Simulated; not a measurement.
# Rh2Si2Sm, a composed functional: a self-consistent calculation at fixed positions

Program: an electronic-structure code (development build), plane waves with its own PAW datasets. The cell is a known structure type with other elements put in, at an estimated volume. It was generated, and needn't be a real material.

## Input

Lengths are in Å, energies in eV and positions fractional. Keys for the starting density, mixing and convergence are left out.

```yaml
crystal:
  lattice:
    - [0.0, 4.067658, 0.0]
    - [4.067658, 0.0, 0.0]
    - [2.033829, 2.033829, -5.013742]
  atoms:
    - { symbol: Rh, position: [0.75, 0.25, 0.5] }
    - { symbol: Rh, position: [0.25, 0.75, 0.5] }
    - { symbol: Si, position: [0.375, 0.375, 0.25] }
    - { symbol: Si, position: [0.625, 0.625, 0.75] }
    - { symbol: Sm, position: [0.0, 0.0, 0.0] }
kpoints:
  mp_grid: { grid: [5, 5, 4], shift: [0.5, 0.5, 0.5] }
magnetization:
  spin_polarized: false
scf:
  occupations: { method: fermi_dirac }
  lower_state_search: "off"
hamiltonian:
  pseudopotentials: { kind: paw }
  xc:
    exchange: { pbe: { weight: 1.0, kappa: 0.842, mu: 0.1647 } }
    correlation: pbesol
basis:
  ecutwfc: 420
```

## Result

- Free energy: -22195.2298 eV per cell, -4439.0460 eV per atom (its zero depends on the PAW datasets)
- Energy extrapolated to zero smearing: -22194.8181 eV per cell
- Valence electrons: 58
- k-points at the start of the run: 30
- Spin: not polarised

Electrons near each atom are the smooth valence density's integral over a sphere (radii in Å: Rh 1.40, Si 1.40, Sm 1.40). The spheres may overlap, only waves up to 11 Å⁻¹ are summed, and the values aren't ionic charges.

| Atom | Electrons |
|---|---|
| Rh 1 | 16.58 |
| Rh 2 | 16.58 |
| Si 3 | 3.87 |
| Si 4 | 3.87 |
| Sm 5 | 13.73 |

Long-wave Fourier components of the smooth valence density, as its integral over the cell times exp(-iG·r), in electrons:

| h k l | d, Å | Re | Im |
|---|---|---|---|
| 0 0 1 | 5.014 | -16.1 | 0.00 |
| 0 1 0 | 3.769 | 7.97 | 0.00 |
| 0 1 1 | 3.769 | 7.97 | 0.00 |
| 1 0 0 | 3.769 | 7.97 | 0.00 |
| 1 0 1 | 3.769 | 7.97 | 0.00 |
| 1 1 1 | 2.876 | -10.5 | 0.00 |
| 1 -1 0 | 2.876 | -10.5 | 0.00 |
| 0 1 2 | 2.583 | 8.24 | 0.00 |
| 0 1 -1 | 2.583 | 8.24 | 0.00 |
| 1 0 2 | 2.583 | 8.24 | 0.00 |
| 1 0 -1 | 2.583 | 8.24 | 0.00 |
| 0 0 2 | 2.507 | 23.8 | 0.00 |
| 1 1 0 | 2.495 | 24.8 | 0.00 |
| 1 1 2 | 2.495 | 24.8 | 0.00 |

This state isn't known to be the ground state.
